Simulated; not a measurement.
# K6B2P4, PBE: a self-consistent calculation at fixed positions

Program: an electronic-structure code (development build), plane waves with its own PAW datasets. The cell is strained, with displaced atoms. It was generated, and needn't be a real material.

## Input

Lengths are in Å, energies in eV and positions fractional. Keys for the starting density, mixing and convergence are left out.

```yaml
crystal:
  lattice:
    - [4.716642, 4.461064, 0.003438]
    - [4.725563, -4.470454, -0.001777]
    - [3.25393, -0.008172, -8.504302]
  atoms:
    - { symbol: K, position: [0.155429, 0.270915, 0.519555] }
    - { symbol: K, position: [0.732222, 0.850149, 0.991251] }
    - { symbol: K, position: [0.840018, 0.742618, 0.475072] }
    - { symbol: K, position: [0.251, 0.162251, 0.010562] }
    - { symbol: B, position: [0.719869, 0.280683, 0.741407] }
    - { symbol: B, position: [0.268834, 0.726169, 0.23661] }
    - { symbol: K, position: [0.329326, 0.649719, 0.763668] }
    - { symbol: K, position: [0.647783, 0.362654, 0.24946] }
    - { symbol: P, position: [0.605607, 0.163315, 0.63193] }
    - { symbol: P, position: [0.869939, 0.406658, 0.838678] }
    - { symbol: P, position: [0.399656, 0.83455, 0.359641] }
    - { symbol: P, position: [0.167927, 0.598258, 0.145029] }
kpoints:
  mp_grid: { grid: [3, 3, 2], shift: [0.5, 0.0, 0.5] }
magnetization:
  spin_polarized: false
scf:
  occupations: { method: fermi_dirac }
  lower_state_search: "off"
hamiltonian:
  pseudopotentials: { kind: paw }
  xc: pbe
basis:
  ecutwfc: 420
```

## Result

- Free energy: -12565.4145 eV per cell, -1047.1179 eV per atom (its zero depends on the PAW datasets)
- Energy extrapolated to zero smearing: -12565.4145 eV per cell
- Valence electrons: 80
- k-points at the start of the run: 9
- Spin: not polarised

Electrons near each atom are the smooth valence density's integral over a sphere (radii in Å: K 1.40, B 1.15, P 1.39). The spheres may overlap, only waves up to 11 Å⁻¹ are summed, and the values aren't ionic charges.

| Atom | Electrons |
|---|---|
| K 1 | 7.84 |
| K 2 | 7.83 |
| K 3 | 7.84 |
| K 4 | 7.83 |
| B 5 | 3.10 |
| B 6 | 3.30 |
| K 7 | 7.83 |
| K 8 | 7.82 |
| P 9 | 4.73 |
| P 10 | 4.62 |
| P 11 | 4.57 |
| P 12 | 4.96 |

Long-wave Fourier components of the smooth valence density, as the integral over the cell of the density times exp(-iG·r), in electrons:

| h k l | d, Å | Re | Im |
|---|---|---|---|
| 0 0 1 | 8.505 | 0.10 | -0.27 |
| 0 1 0 | 6.280 | -5.83 | 0.27 |
| 1 0 0 | 6.271 | -3.36 | -1.03 |
| 0 1 1 | 5.810 | 6.23 | 0.77 |
| 1 0 1 | 5.797 | -2.96 | -0.10 |
| 1 1 1 | 4.652 | -0.11 | -0.81 |
| 0 1 -1 | 4.530 | 0.09 | 0.74 |
| 1 0 -1 | 4.529 | -2.56 | -2.86 |
| 1 -1 0 | 4.466 | 0.01 | 1.65 |
| 1 1 0 | 4.410 | -5.24 | 0.67 |
| 0 0 2 | 4.252 | 5.29 | 0.48 |
| 0 1 2 | 4.031 | 8.04 | -0.90 |
| 1 0 2 | 4.024 | 8.08 | 0.34 |
| 1 -1 -1 | 3.956 | 9.04 | 3.03 |

This state isn't known to be the ground state.
